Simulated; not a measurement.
# Ca2Ti2O6, r2SCAN: a self-consistent calculation at fixed positions

Program: an electronic-structure code (development build), plane waves with its own PAW datasets. The cell is a known structure type with other elements put in, at an estimated volume. It was generated, and needn't be a real material.

## Input

Lengths are in Å, energies in eV and positions fractional. Keys for the starting density, mixing and convergence are left out.

```yaml
crystal:
  lattice:
    - [3.78707326, 3.77650806, 0.0]
    - [0.02109253, 3.78702543, 3.7764981]
    - [3.78707326, 0.01051737, 3.7764981]
  atoms:
    - { symbol: Ca, position: [0.0, 0.0, 0.0] }
    - { symbol: Ca, position: [0.5, 0.5, 0.5] }
    - { symbol: Ti, position: [0.244, 0.244, 0.244] }
    - { symbol: Ti, position: [0.744, 0.744, 0.744] }
    - { symbol: O, position: [0.00185, 0.50975, 0.50975] }
    - { symbol: O, position: [0.50185, 0.00975, 0.00975] }
    - { symbol: O, position: [0.00975, 0.50185, 0.00975] }
    - { symbol: O, position: [0.50975, 0.00185, 0.50975] }
    - { symbol: O, position: [0.00975, 0.00975, 0.50185] }
    - { symbol: O, position: [0.50975, 0.50975, 0.00185] }
kpoints:
  mp_grid: { grid: [4, 4, 4], shift: [0.5, 0.5, 0.5] }
magnetization:
  spin_polarized: true
scf:
  occupations: { method: fermi_dirac }
hamiltonian:
  pseudopotentials: { kind: paw }
  xc: r2scan
basis:
  ecutwfc: 500
```

## Result

- Free energy: -12081.1941 eV per cell, -1208.1194 eV per atom (its zero depends on the PAW datasets)
- Energy extrapolated to zero smearing: -12081.1941 eV per cell
- Valence electrons: 80
- k-points at the start of the run: 10
- Spin: collinear, with every site's spin moment under 0.01 μB

Electrons near each atom are the smooth valence density's integral over a sphere (radii in Å: Ca 1.40, Ti 1.40, O 0.95). The spheres may overlap, only waves up to 11 Å⁻¹ are summed, and the values aren't ionic charges.

| Atom | Electrons |
|---|---|
| Ca 1 | 8.38 |
| Ca 2 | 8.38 |
| Ti 3 | 13.02 |
| Ti 4 | 13.02 |
| O 5 | 5.85 |
| O 6 | 5.85 |
| O 7 | 5.85 |
| O 8 | 5.85 |
| O 9 | 5.85 |
| O 10 | 5.85 |

Long-wave Fourier components of the smooth valence density, as the integral over the cell of the density times exp(-iG·r), in electrons:

| h k l | d, Å | Re | Im |
|---|---|---|---|
| 0 1 1 | 3.776 | -13.7 | -1.04 |
| 1 1 0 | 3.776 | -13.7 | -1.04 |
| 1 0 1 | 3.776 | -13.7 | -1.04 |
| 1 1 2 | 2.674 | 14.8 | 4.10 |
| 1 2 1 | 2.674 | 14.8 | 4.10 |
| 2 1 1 | 2.674 | 14.8 | 4.10 |
| 0 1 -1 | 2.667 | 14.7 | 0.00 |
| 1 0 -1 | 2.667 | 14.7 | 0.00 |
| 1 -1 0 | 2.667 | 14.7 | 0.00 |
| 2 2 2 | 2.187 | 17.6 | -7.99 |
| 0 2 0 | 2.178 | 18.0 | -2.67 |
| 2 0 0 | 2.178 | 18.0 | -2.67 |
| 0 0 2 | 2.178 | 18.0 | -2.67 |
| 0 2 2 | 1.888 | 31.9 | -1.75 |

This state isn't known to be the ground state.
